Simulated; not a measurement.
# Au3Lu, PBE: a self-consistent calculation at fixed positions

Program: an electronic-structure code (development build), plane waves with its own PAW datasets. The cell is a known structure type with other elements put in, then strained and with its atoms displaced. It was generated, and needn't be a real material.

## Input

Lengths are in Å, energies in eV and positions fractional. Keys for the starting density, mixing and convergence are left out.

```yaml
crystal:
  lattice:
    - [4.317967, -0.047045, 0.001758]
    - [-0.047045, 4.135795, 0.03683]
    - [0.001758, 0.03683, 4.299623]
  atoms:
    - { symbol: Au, position: [0.034367, 0.469281, 0.562806] }
    - { symbol: Au, position: [0.542721, 0.000162, 0.548972] }
    - { symbol: Au, position: [0.540162, 0.456522, 0.017521] }
    - { symbol: Lu, position: [0.045872, 0.076169, 0.000479] }
kpoints:
  mp_grid: { grid: [4, 4, 4], shift: [0.0, 0.5, 0.5] }
magnetization:
  spin_polarized: false
scf:
  occupations: { method: fermi_dirac }
  lower_state_search: "off"
hamiltonian:
  pseudopotentials: { kind: paw }
  xc: pbe
basis:
  ecutwfc: 420
```

## Result

- Free energy: -54181.2889 eV per cell, -13545.3222 eV per atom (its zero depends on the PAW datasets)
- Energy extrapolated to zero smearing: -54181.2528 eV per cell
- Valence electrons: 82
- k-points at the start of the run: 32
- Spin: not polarised

Electrons near each atom are the smooth valence density's integral over a sphere (radii in Å: Au 1.40, Lu 1.40). The spheres may overlap, only waves up to 11 Å⁻¹ are summed, and the values aren't ionic charges.

| Atom | Electrons |
|---|---|
| Au 1 | 17.99 |
| Au 2 | 17.88 |
| Au 3 | 17.97 |
| Lu 4 | 23.13 |

Long-wave Fourier components of the smooth valence density, as its integral over the cell times exp(-iG·r), in electrons:

| h k l | d, Å | Re | Im |
|---|---|---|---|
| 1 0 0 | 4.317 | 5.22 | -1.30 |
| 0 0 1 | 4.299 | 7.16 | 8.56 |
| 0 1 0 | 4.135 | 3.97 | -16.0 |
| 1 0 1 | 3.048 | 5.75 | -0.38 |
| 1 0 -1 | 3.045 | 5.06 | -4.89 |
| 1 -1 0 | 3.020 | 4.95 | 5.20 |
| 0 1 1 | 3.006 | 3.96 | -8.68 |
| 0 1 -1 | 2.954 | 3.01 | -9.25 |
| 1 1 0 | 2.953 | 1.11 | -8.25 |
| 1 -1 -1 | 2.485 | 42.8 | -0.71 |
| 1 -1 1 | 2.457 | 36.8 | -14.8 |
| 1 1 1 | 2.450 | 36.7 | -20.2 |
| 1 1 -1 | 2.419 | 37.8 | -5.26 |
| 2 0 0 | 2.159 | 32.3 | -18.6 |

This state isn't known to be the ground state.
